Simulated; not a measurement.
# SnF2N2H4, PBE: a self-consistent calculation at fixed positions

Program: an electronic-structure code (development build), plane waves with its own PAW datasets. The cell is strained, with displaced atoms. It was generated, and needn't be a real material.

## Input

Lengths are in Å, energies in eV and positions fractional. Keys for the starting density, mixing and convergence are left out.

```yaml
crystal:
  lattice:
    - [0.033546, 3.152755, -0.011316]
    - [5.23881, -1.52117, -0.024537]
    - [1.369339, 0.030998, -4.751037]
  atoms:
    - { symbol: Sn, position: [0.992901, 0.004147, 0.997701] }
    - { symbol: F, position: [0.909907, 0.757308, 0.757169] }
    - { symbol: F, position: [0.137146, 0.250537, 0.229921] }
    - { symbol: "N", position: [0.571379, 0.207087, 0.762622] }
    - { symbol: "N", position: [0.383526, 0.79545, 0.241721] }
    - { symbol: H, position: [0.620904, 0.208387, 0.575691] }
    - { symbol: H, position: [0.38077, 0.772276, 0.440425] }
    - { symbol: H, position: [0.690377, 0.401634, 0.773892] }
    - { symbol: H, position: [0.303799, 0.606623, 0.231751] }
kpoints:
  mp_grid: { grid: [6, 4, 4], shift: [0.0, 0.0, 0.0] }
magnetization:
  spin_polarized: false
scf:
  occupations: { method: fermi_dirac }
  lower_state_search: "off"
hamiltonian:
  pseudopotentials: { kind: paw }
  xc: pbe
basis:
  ecutwfc: 420
```

## Result

- Free energy: -8474.6877 eV per cell, -941.6320 eV per atom (its zero depends on the PAW datasets)
- Energy extrapolated to zero smearing: -8474.6877 eV per cell
- Valence electrons: 42
- k-points at the start of the run: 52
- Spin: not polarised

Electrons near each atom are the smooth valence density's integral over a sphere (radii in Å: Sn 1.40, F 0.96, N 1.02, H 0.66). The spheres may overlap, only waves up to 11 Å⁻¹ are summed, and the values aren't ionic charges.

| Atom | Electrons |
|---|---|
| Sn 1 | 12.99 |
| F 2 | 6.74 |
| F 3 | 6.75 |
| N 4 | 5.52 |
| N 5 | 5.50 |
| H 6 | 1.13 |
| H 7 | 1.08 |
| H 8 | 0.90 |
| H 9 | 0.98 |

Long-wave Fourier components of the smooth valence density, as its integral over the cell times exp(-iG·r), in electrons:

| h k l | d, Å | Re | Im |
|---|---|---|---|
| 0 1 0 | 5.041 | 12.8 | -0.25 |
| 0 0 1 | 4.743 | 11.2 | 0.23 |
| 0 1 1 | 4.076 | 6.76 | -0.51 |
| 0 1 -1 | 3.051 | 11.0 | -1.17 |
| 1 0 0 | 3.024 | 9.37 | -1.70 |
| 1 -1 0 | 2.993 | 8.87 | -1.09 |
| 1 0 1 | 2.663 | -3.16 | 0.56 |
| 1 -1 -1 | 2.624 | -4.44 | 0.78 |
| 0 2 1 | 2.543 | 8.79 | -0.22 |
| 0 2 0 | 2.521 | -8.70 | 0.08 |
| 1 0 -1 | 2.451 | 18.0 | -0.56 |
| 1 -1 1 | 2.447 | 19.4 | 0.35 |
| 0 1 2 | 2.426 | 4.29 | -0.08 |
| 0 0 2 | 2.372 | -8.59 | -0.44 |

This state isn't known to be the ground state.
